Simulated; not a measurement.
# H2, PBE: a self-consistent calculation at fixed positions

Program: an electronic-structure code (development build), plane waves with its own PAW datasets. The system is an isolated atom, molecule or cluster in a periodic box.

## Input

Lengths are in Å, energies in eV and positions fractional. Keys for the starting density, mixing and convergence are left out.

```yaml
crystal:
  lattice:
    - [11.466138, 0.0, 0.0]
    - [0.0, 10.622898, 0.0]
    - [0.0, 0.0, 9.831469]
  atoms:
    - { symbol: H, position: [0.450634, 0.758647, 0.739854] }
    - { symbol: H, position: [0.424238, 0.732579, 0.683659] }
kpoints:
  mp_grid: { grid: [1, 1, 1], shift: [0.0, 0.0, 0.0] }
magnetization:
  spin_polarized: false
scf:
  occupations: { method: methfessel_paxton, width: 0.019 }
  lower_state_search: "off"
hamiltonian:
  pseudopotentials: { kind: paw }
  xc: pbe
basis:
  ecutwfc: 420
```

## Result

- Free energy: -31.6679 eV per cell, -15.8340 eV per atom (its zero depends on the PAW datasets)
- Energy extrapolated to zero smearing: -31.6679 eV per cell
- Valence electrons: 2
- k-points at the start of the run: 1
- Spin: not polarised

Electrons near each atom are the smooth valence density's integral over a sphere (radii in Å: H 0.66). The spheres may overlap, only waves up to 11 Å⁻¹ are summed, and the values aren't ionic charges.

| Atom | Electrons |
|---|---|
| H 1 | 0.85 |
| H 2 | 0.85 |

Long-wave Fourier components of the smooth valence density, as its integral over the cell times exp(-iG·r), in electrons:

| h k l | d, Å | Re | Im |
|---|---|---|---|
| 1 0 0 | 11.466 | -1.79 | -0.74 |
| 0 1 0 | 10.623 | -0.05 | 1.92 |
| 0 0 1 | 9.832 | -0.45 | 1.84 |
| 1 1 0 | 7.793 | 0.76 | -1.69 |
| 1 -1 0 | 7.793 | -0.67 | 1.75 |
| 1 0 1 | 7.463 | 1.08 | -1.47 |
| 1 0 -1 | 7.463 | -0.28 | 1.83 |
| 0 1 1 | 7.215 | -1.75 | -0.48 |
| 0 1 -1 | 7.215 | 1.80 | -0.39 |
| 1 1 1 | 6.107 | 1.37 | 1.07 |
| 1 1 -1 | 6.107 | -1.77 | -0.32 |
| 1 -1 1 | 6.107 | -1.46 | -1.01 |
| 1 -1 -1 | 6.107 | 1.77 | 0.22 |
| 2 0 0 | 5.733 | 1.24 | 1.24 |

This state isn't known to be the ground state.
